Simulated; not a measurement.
# PdAl2, r2SCAN: a self-consistent calculation at fixed positions

Program: an electronic-structure code (development build), plane waves with its own PAW datasets. The cell is a known structure type with other elements put in, at an estimated volume. It was generated, and needn't be a real material.

## Input

Lengths are in Å, energies in eV and positions fractional. Keys for the starting density, mixing and convergence are left out.

```yaml
crystal:
  lattice:
    - [0.0, 2.92947, 2.92947]
    - [2.92947, 0.0, 2.92947]
    - [2.92947, 2.92947, 0.0]
  atoms:
    - { symbol: Pd, position: [0.0, 0.0, 0.0] }
    - { symbol: Al, position: [0.25, 0.25, 0.25] }
    - { symbol: Al, position: [0.75, 0.75, 0.75] }
kpoints:
  mp_grid: { grid: [5, 5, 5], shift: [0.0, 0.0, 0.0] }
magnetization:
  spin_polarized: false
scf:
  occupations: { method: gaussian, width: 0.0374 }
  lower_state_search: "off"
hamiltonian:
  pseudopotentials: { kind: paw }
  xc: r2scan
basis:
  ecutwfc: 500
```

## Result

- Free energy: -8068.4136 eV per cell, -2689.4712 eV per atom (its zero depends on the PAW datasets)
- Energy extrapolated to zero smearing: -8068.4118 eV per cell
- Valence electrons: 24
- k-points at the start of the run: 10
- Spin: not polarised

Electrons near each atom are the smooth valence density's integral over a sphere (radii in Å: Pd 1.40, Al 1.40). The spheres may overlap, only waves up to 11 Å⁻¹ are summed, and the values aren't ionic charges.

| Atom | Electrons |
|---|---|
| Pd 1 | 17.74 |
| Al 2 | 2.23 |
| Al 3 | 2.23 |

Long-wave Fourier components of the smooth valence density, as its integral over the cell times exp(-iG·r), in electrons:

| h k l | d, Å | Re | Im |
|---|---|---|---|
| 0 0 1 | 3.383 | 12.7 | 0.00 |
| 0 1 0 | 3.383 | 12.7 | 0.00 |
| 1 0 0 | 3.383 | 12.7 | 0.00 |
| 1 1 1 | 3.383 | 12.7 | 0.00 |
| 0 1 1 | 2.929 | 10.6 | 0.00 |
| 1 0 1 | 2.929 | 10.6 | 0.00 |
| 1 1 0 | 2.929 | 10.6 | 0.00 |
| 0 1 -1 | 2.071 | 7.47 | 0.00 |
| 1 0 -1 | 2.071 | 7.47 | 0.00 |
| 1 1 2 | 2.071 | 7.47 | 0.00 |
| 1 2 1 | 2.071 | 7.47 | 0.00 |
| 1 -1 0 | 2.071 | 7.47 | 0.00 |
| 2 1 1 | 2.071 | 7.47 | 0.00 |
| 0 1 2 | 1.766 | 5.88 | 0.00 |

This state isn't known to be the ground state.
